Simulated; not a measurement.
# F6I2Sn4, r2SCAN: a self-consistent calculation at fixed positions

Program: an electronic-structure code (development build), plane waves with its own PAW datasets. The cell is strained, with displaced atoms. It was generated, and needn't be a real material.

## Input

Lengths are in Å, energies in eV and positions fractional. Keys for the starting density, mixing and convergence are left out.

```yaml
crystal:
  lattice:
    - [0.006431, 4.417046, -0.020658]
    - [6.860288, -2.198591, -0.019477]
    - [0.041236, 0.044142, -9.19498]
  atoms:
    - { symbol: F, position: [0.199678, 0.429435, 0.462778] }
    - { symbol: F, position: [0.742313, 0.557893, 0.961043] }
    - { symbol: F, position: [0.169683, 0.417243, 0.026303] }
    - { symbol: F, position: [0.805886, 0.581541, 0.522321] }
    - { symbol: I, position: [0.958316, 0.005486, 0.761005] }
    - { symbol: I, position: [0.98734, 0.97629, 0.226063] }
    - { symbol: F, position: [0.277324, 0.579641, 0.744383] }
    - { symbol: F, position: [0.718086, 0.397382, 0.250271] }
    - { symbol: Sn, position: [0.370045, 0.720338, 0.569207] }
    - { symbol: Sn, position: [0.604946, 0.301598, 0.059536] }
    - { symbol: Sn, position: [0.351091, 0.727173, 0.941084] }
    - { symbol: Sn, position: [0.671653, 0.285075, 0.449553] }
kpoints:
  mp_grid: { grid: [4, 3, 2], shift: [0.5, 0.5, 0.5] }
magnetization:
  spin_polarized: false
scf:
  occupations: { method: fermi_dirac }
  lower_state_search: "off"
hamiltonian:
  pseudopotentials: { kind: paw }
  xc: r2scan
basis:
  ecutwfc: 500
```

## Result

- Free energy: -44073.3585 eV per cell, -3672.7799 eV per atom (its zero depends on the PAW datasets)
- Energy extrapolated to zero smearing: -44073.3585 eV per cell
- Valence electrons: 132
- k-points at the start of the run: 12
- Spin: not polarised

Electrons near each atom are the smooth valence density's integral over a sphere (radii in Å: F 0.96, I 1.40, Sn 1.40). The spheres may overlap, only waves up to 11 Å⁻¹ are summed, and the values aren't ionic charges.

| Atom | Electrons |
|---|---|
| F 1 | 6.74 |
| F 2 | 6.78 |
| F 3 | 6.74 |
| F 4 | 6.74 |
| I 5 | 15.10 |
| I 6 | 15.10 |
| F 7 | 6.84 |
| F 8 | 6.86 |
| Sn 9 | 12.29 |
| Sn 10 | 12.44 |
| Sn 11 | 12.01 |
| Sn 12 | 12.14 |

Long-wave Fourier components of the smooth valence density, as the integral over the cell of the density times exp(-iG·r), in electrons:

| h k l | d, Å | Re | Im |
|---|---|---|---|
| 0 0 1 | 9.194 | 3.30 | 1.34 |
| 0 1 0 | 6.863 | -15.2 | 0.95 |
| 0 1 1 | 5.523 | -20.1 | -0.13 |
| 0 1 -1 | 5.477 | 25.2 | -0.83 |
| 0 0 2 | 4.597 | 15.8 | -2.38 |
| 1 0 0 | 4.208 | 3.86 | 4.56 |
| 1 -1 0 | 4.201 | 0.50 | 2.74 |
| 1 0 1 | 3.843 | 14.9 | -3.72 |
| 0 1 2 | 3.835 | -38.3 | -4.48 |
| 1 -1 1 | 3.830 | -15.7 | -3.33 |
| 1 -1 -1 | 3.812 | 27.8 | -2.01 |
| 1 0 -1 | 3.809 | -16.2 | -0.76 |
| 0 1 -2 | 3.804 | -39.9 | 0.10 |
| 0 2 0 | 3.432 | 8.56 | 7.34 |

This state isn't known to be the ground state.
